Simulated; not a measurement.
# MoKP2S7, a composed functional: a self-consistent calculation at fixed positions

Program: an electronic-structure code (development build), plane waves with its own PAW datasets. The cell is a known structure type with other elements put in, at an estimated volume. It was generated, and needn't be a real material.

## Input

Lengths are in Å, energies in eV and positions fractional. Keys for the starting density, mixing and convergence are left out.

```yaml
crystal:
  lattice:
    - [4.2398226, 4.77272569, 0.0]
    - [4.2398226, -4.77272569, 0.0]
    - [0.8718462, 0.0, -6.2184962]
  atoms:
    - { symbol: Mo, position: [0.5, 0.5, 0.0] }
    - { symbol: K, position: [0.0962, 0.9038, 0.5] }
    - { symbol: P, position: [0.0484, 0.3548, 0.9204] }
    - { symbol: P, position: [0.6452, 0.9516, 0.0796] }
    - { symbol: S, position: [0.8191, 0.4725, 0.769] }
    - { symbol: S, position: [0.5275, 0.1809, 0.231] }
    - { symbol: S, position: [0.5124, 0.8556, 0.8219] }
    - { symbol: S, position: [0.1444, 0.4876, 0.1781] }
    - { symbol: S, position: [0.3128, 0.3676, 0.7164] }
    - { symbol: S, position: [0.6324, 0.6872, 0.2836] }
    - { symbol: S, position: [0.9772, 0.0228, 0.0] }
kpoints:
  mp_grid: { grid: [3, 3, 3], shift: [0.0, 0.0, 0.0] }
magnetization:
  spin_polarized: false
scf:
  occupations: { method: cold, width: 0.0148 }
  lower_state_search: "off"
hamiltonian:
  pseudopotentials: { kind: paw }
  xc: { exchange: { slater: 0.81, pbe: 0.19 }, correlation: vwn5 }
basis:
  ecutwfc: 420
```

## Result

- Free energy: -14009.2046 eV per cell, -1273.5641 eV per atom (its zero depends on the PAW datasets)
- Energy extrapolated to zero smearing: -14009.2042 eV per cell
- Valence electrons: 75
- k-points at the start of the run: 10
- Spin: not polarised

Electrons near each atom are the smooth valence density's integral over a sphere (radii in Å: Mo 1.40, K 1.40, P 1.39, S 1.32). The spheres may overlap, only waves up to 11 Å⁻¹ are summed, and the values aren't ionic charges.

| Atom | Electrons |
|---|---|
| Mo 1 | 12.87 |
| K 2 | 7.80 |
| P 3 | 5.72 |
| P 4 | 5.72 |
| S 5 | 5.54 |
| S 6 | 5.54 |
| S 7 | 5.52 |
| S 8 | 5.52 |
| S 9 | 5.53 |
| S 10 | 5.53 |
| S 11 | 5.52 |

Long-wave Fourier components of the smooth valence density, as its integral over the cell times exp(-iG·r), in electrons:

| h k l | d, Å | Re | Im |
|---|---|---|---|
| 0 1 0 | 6.305 | -9.56 | 0.77 |
| 1 0 0 | 6.305 | -9.56 | -0.77 |
| 0 0 1 | 6.218 | 19.5 | 0.00 |
| 1 -1 0 | 4.773 | 13.4 | 3.83 |
| 0 1 1 | 4.678 | -9.03 | -8.43 |
| 1 0 1 | 4.678 | -9.03 | 8.43 |
| 0 1 -1 | 4.213 | -12.6 | -1.73 |
| 1 0 -1 | 4.213 | -12.6 | 1.73 |
| 1 1 0 | 4.199 | 4.89 | 0.00 |
| 1 -1 1 | 3.786 | 5.63 | 12.0 |
| 1 -1 -1 | 3.786 | 5.63 | 12.0 |
| 1 1 1 | 3.728 | 8.18 | 0.00 |
| 1 1 -1 | 3.275 | -3.63 | 0.00 |
| 0 2 0 | 3.152 | 14.4 | 9.67 |

This state isn't known to be the ground state.
